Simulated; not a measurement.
# Zn5P3Cs8, PBE: a self-consistent calculation at fixed positions

Program: an electronic-structure code (development build), plane waves with its own PAW datasets. The system is an isolated atom, molecule or cluster in a periodic box.

## Input

Lengths are in Å, energies in eV and positions fractional. Keys for the starting density, mixing and convergence are left out.

```yaml
crystal:
  lattice:
    - [19.959779, 0.0, 0.0]
    - [0.0, 19.959779, 0.0]
    - [0.0, 0.0, 19.959779]
  atoms:
    - { symbol: Zn, position: [0.5, 0.5, 0.5] }
    - { symbol: P, position: [0.5, 0.396007469, 0.434602852] }
    - { symbol: P, position: [0.5, 0.603992531, 0.434602852] }
    - { symbol: Zn, position: [0.603992531, 0.603992531, 0.5] }
    - { symbol: Zn, position: [0.396007469, 0.603992531, 0.5] }
    - { symbol: Zn, position: [0.603992531, 0.396007469, 0.5] }
    - { symbol: Zn, position: [0.396007469, 0.396007469, 0.5] }
    - { symbol: P, position: [0.707985063, 0.396007469, 0.434602852] }
    - { symbol: Cs, position: [0.603992531, 0.5, 0.317669679] }
    - { symbol: Cs, position: [0.396007469, 0.5, 0.317669679] }
    - { symbol: Cs, position: [0.603992531, 0.292014937, 0.317669679] }
    - { symbol: Cs, position: [0.603992531, 0.707985063, 0.317669679] }
    - { symbol: Cs, position: [0.396007469, 0.707985063, 0.317669679] }
    - { symbol: Cs, position: [0.396007469, 0.292014937, 0.317669679] }
    - { symbol: Cs, position: [0.811977594, 0.292014937, 0.317669679] }
    - { symbol: Cs, position: [0.188022406, 0.707985063, 0.317669679] }
kpoints:
  mp_grid: { grid: [1, 1, 1], shift: [0.0, 0.0, 0.0] }
magnetization:
  spin_polarized: true
scf:
  occupations: { method: gaussian, width: 0.0141 }
hamiltonian:
  pseudopotentials: { kind: paw }
  xc: pbe
basis:
  ecutwfc: 420
```

## Result

- Free energy: -64221.4272 eV per cell, -4013.8392 eV per atom (its zero depends on the PAW datasets)
- Energy extrapolated to zero smearing: -64221.4272 eV per cell
- Valence electrons: 147
- k-points at the start of the run: 1
- Spin: collinear
- Total spin moment of the cell: about -1.0 μB

Electrons near each atom are the smooth valence density's integral over a sphere (radii in Å: Zn 1.40, P 1.39, Cs 1.40). The spheres may overlap, only waves up to 11 Å⁻¹ are summed, and the values aren't ionic charges. The spin moments are the program's own, from other spheres that don't overlap.

| Atom | Electrons | Spin moment, μB |
|---|---|---|
| Zn 1 | 11.08 | -0.02 |
| P 2 | 4.38 | -0.04 |
| P 3 | 4.39 | -0.10 |
| Zn 4 | 10.97 | -0.05 |
| Zn 5 | 10.97 | -0.04 |
| Zn 6 | 11.03 | -0.01 |
| Zn 7 | 10.97 | -0.03 |
| P 8 | 4.09 | 0.00 |
| Cs 9 | 6.68 | -0.01 |
| Cs 10 | 6.68 | 0.00 |
| Cs 11 | 6.67 | 0.00 |
| Cs 12 | 6.67 | -0.01 |
| Cs 13 | 6.67 | 0.00 |
| Cs 14 | 6.66 | 0.01 |
| Cs 15 | 6.66 | -0.01 |
| Cs 16 | 6.65 | -0.01 |

Long-wave Fourier components of the smooth valence density, as its integral over the cell times exp(-iG·r), in electrons:

| h k l | d, Å | Re | Im |
|---|---|---|---|
| 0 0 1 | 19.960 | -102 | -68.5 |
| 0 1 0 | 19.960 | -93.0 | -3.01 |
| 1 0 0 | 19.960 | -95.9 | 4.75 |
| 0 1 1 | 14.114 | 71.6 | 34.7 |
| 0 1 -1 | 14.114 | 73.8 | -29.0 |
| 1 0 1 | 14.114 | 75.2 | 30.6 |
| 1 0 -1 | 14.114 | 71.6 | -39.6 |
| 1 1 0 | 14.114 | 87.1 | -3.02 |
| 1 -1 0 | 14.114 | 51.0 | -4.66 |
| 1 1 1 | 11.524 | -66.3 | -31.7 |
| 1 1 -1 | 11.524 | -64.0 | 37.4 |
| 1 -1 1 | 11.524 | -49.8 | -1.22 |
| 1 -1 -1 | 11.524 | -46.0 | 9.64 |
| 0 0 2 | 9.980 | 26.5 | 57.4 |

This state isn't known to be the ground state.
